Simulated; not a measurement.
# Rh4Dy2, r2SCAN +U with spin-orbit coupling: a self-consistent calculation at fixed positions

Program: an electronic-structure code (development build), plane waves with its own PAW datasets. The cell is a known structure type with other elements put in, at an estimated volume. It was generated, and needn't be a real material.

## Input

Lengths are in Å, energies in eV and positions fractional. Keys for the starting density, mixing and convergence are left out.

```yaml
crystal:
  lattice:
    - [0.0, 3.712994, 3.712994]
    - [3.712994, 0.0, 3.712994]
    - [3.712994, 3.712994, 0.0]
  atoms:
    - { symbol: Rh, position: [0.625, 0.625, 0.625] }
    - { symbol: Rh, position: [0.125, 0.625, 0.625] }
    - { symbol: Rh, position: [0.625, 0.625, 0.125] }
    - { symbol: Rh, position: [0.625, 0.125, 0.625] }
    - { symbol: Dy, position: [0.0, 0.0, 0.0] }
    - { symbol: Dy, position: [0.25, 0.25, 0.25] }
kpoints:
  mp_grid: { grid: [4, 4, 4], shift: [0.0, 0.0, 0.0] }
magnetization:
  noncollinear: true
  spin_orbit: true
scf:
  occupations: { method: fermi_dirac }
hamiltonian:
  pseudopotentials: { kind: paw_fr }
  xc: r2scan
  hubbard:
    projectors: all-electron-ortho-atomic
    sites: [{ species: Dy, l: f, u: 8.29, j: 0.81 }]
    double_counting: amf
basis:
  ecutwfc: 500
```

## Result

- Free energy: -46845.4910 eV per cell, -7807.5818 eV per atom (its zero depends on the PAW datasets)
- Energy extrapolated to zero smearing: -46845.2953 eV per cell
- Valence electrons: 108
- k-points at the start of the run: 36 (the crystal's symmetry wasn't imposed)
- Spin: spinor wavefunctions, with every site's spin moment under 0.01 μB

Electrons near each atom are the smooth valence density's integral over a sphere (radii in Å: Rh 1.40, Dy 1.40). The spheres may overlap, only waves up to 11 Å⁻¹ are summed, and the values aren't ionic charges.

| Atom | Electrons |
|---|---|
| Rh 1 | 16.51 |
| Rh 2 | 16.51 |
| Rh 3 | 16.51 |
| Rh 4 | 16.51 |
| Dy 5 | 17.89 |
| Dy 6 | 17.89 |

Eigenvalues of the Hubbard occupation matrices (spin and orbital together):

- Dy 5 4f: 0.00 0.00 0.00 0.00 0.59 0.59 1.00 1.00 1.00 1.00 1.00 1.00 1.00 1.00
- Dy 6 4f: 0.00 0.00 0.00 0.00 0.59 0.59 1.00 1.00 1.00 1.00 1.00 1.00 1.00 1.00

Long-wave Fourier components of the smooth valence density, as its integral over the cell times exp(-iG·r), in electrons:

| h k l | d, Å | Re | Im |
|---|---|---|---|
| 0 0 1 | 4.287 | -3.60 | 3.60 |
| 0 1 0 | 4.287 | -3.60 | 3.60 |
| 1 0 0 | 4.287 | -3.60 | 3.60 |
| 1 1 1 | 4.287 | -3.60 | -3.60 |
| 0 1 -1 | 2.626 | 22.4 | 0.00 |
| 1 0 -1 | 2.626 | 22.4 | 0.00 |
| 1 1 2 | 2.626 | 22.4 | 0.00 |
| 1 2 1 | 2.626 | 22.4 | 0.00 |
| 1 -1 0 | 2.626 | 22.4 | 0.00 |
| 2 1 1 | 2.626 | 22.4 | 0.00 |
| 0 1 2 | 2.239 | 20.8 | 20.8 |
| 0 2 1 | 2.239 | 20.8 | 20.8 |
| 1 0 2 | 2.239 | 20.8 | 20.8 |
| 1 1 -1 | 2.239 | 20.8 | -20.8 |

A later search on this cell and these settings reached a lower state, so the state above isn't the ground state. An open f shell has many self-consistent states, and a run often ends in a higher one.
